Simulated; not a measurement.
# CrCsP2S7, r2SCAN: a self-consistent calculation at fixed positions

Program: an electronic-structure code (development build), plane waves with its own PAW datasets. The cell is a known structure type with other elements put in, then strained and with its atoms displaced. It was generated, and needn't be a real material.

## Input

Lengths are in Å, energies in eV and positions fractional. Keys for the starting density, mixing and convergence are left out.

```yaml
crystal:
  lattice:
    - [4.312455, 4.850537, 0.127827]
    - [4.587808, -5.095146, -0.055676]
    - [0.862181, -0.144695, -6.373634]
  atoms:
    - { symbol: Cr, position: [0.504057, 0.506896, 0.982628] }
    - { symbol: Cs, position: [0.085801, 0.902881, 0.514005] }
    - { symbol: P, position: [0.022324, 0.368267, 0.888132] }
    - { symbol: P, position: [0.63526, 0.97115, 0.077815] }
    - { symbol: S, position: [0.831892, 0.488893, 0.763037] }
    - { symbol: S, position: [0.534726, 0.190009, 0.246584] }
    - { symbol: S, position: [0.536916, 0.850365, 0.839934] }
    - { symbol: S, position: [0.159675, 0.496517, 0.177242] }
    - { symbol: S, position: [0.2978, 0.368252, 0.720159] }
    - { symbol: S, position: [0.623343, 0.676804, 0.289089] }
    - { symbol: S, position: [0.996233, 0.028105, 0.974891] }
kpoints:
  mp_grid: { grid: [3, 3, 3], shift: [0.0, 0.5, 0.0] }
magnetization:
  spin_polarized: false
scf:
  occupations: { method: gaussian, width: 0.1135 }
  lower_state_search: "off"
hamiltonian:
  pseudopotentials: { kind: paw }
  xc: r2scan
basis:
  ecutwfc: 500
```

## Result

- Free energy: -16930.2711 eV per cell, -1539.1156 eV per atom (its zero depends on the PAW datasets)
- Energy extrapolated to zero smearing: -16930.2354 eV per cell
- Valence electrons: 75
- k-points at the start of the run: 14
- Spin: not polarised

Electrons near each atom are the smooth valence density's integral over a sphere (radii in Å: Cr 1.40, Cs 1.40, P 1.39, S 1.32). The spheres may overlap, only waves up to 11 Å⁻¹ are summed, and the values aren't ionic charges.

| Atom | Electrons |
|---|---|
| Cr 1 | 13.14 |
| Cs 2 | 6.70 |
| P 3 | 5.64 |
| P 4 | 5.12 |
| S 5 | 5.83 |
| S 6 | 5.31 |
| S 7 | 5.59 |
| S 8 | 5.18 |
| S 9 | 5.46 |
| S 10 | 5.21 |
| S 11 | 5.24 |

Long-wave Fourier components of the smooth valence density, as its integral over the cell times exp(-iG·r), in electrons:

| h k l | d, Å | Re | Im |
|---|---|---|---|
| 0 1 0 | 6.764 | -11.8 | 1.22 |
| 1 0 0 | 6.437 | -10.1 | 0.29 |
| 0 0 1 | 6.377 | 20.2 | 3.07 |
| 1 -1 0 | 4.965 | 14.1 | 5.28 |
| 0 1 1 | 4.949 | -9.01 | -7.33 |
| 1 0 1 | 4.688 | -9.88 | 9.30 |
| 1 1 0 | 4.411 | 4.64 | -0.36 |
| 1 0 -1 | 4.387 | -12.8 | -0.95 |
| 0 1 -1 | 4.383 | -11.9 | 0.61 |
| 1 -1 -1 | 3.991 | 7.43 | 9.04 |
| 1 1 1 | 3.859 | 11.5 | -1.71 |
| 1 -1 1 | 3.847 | 6.38 | 12.6 |
| 1 1 -1 | 3.433 | -0.95 | -0.90 |
| 0 2 0 | 3.382 | 16.7 | 6.28 |

This state isn't known to be the ground state.
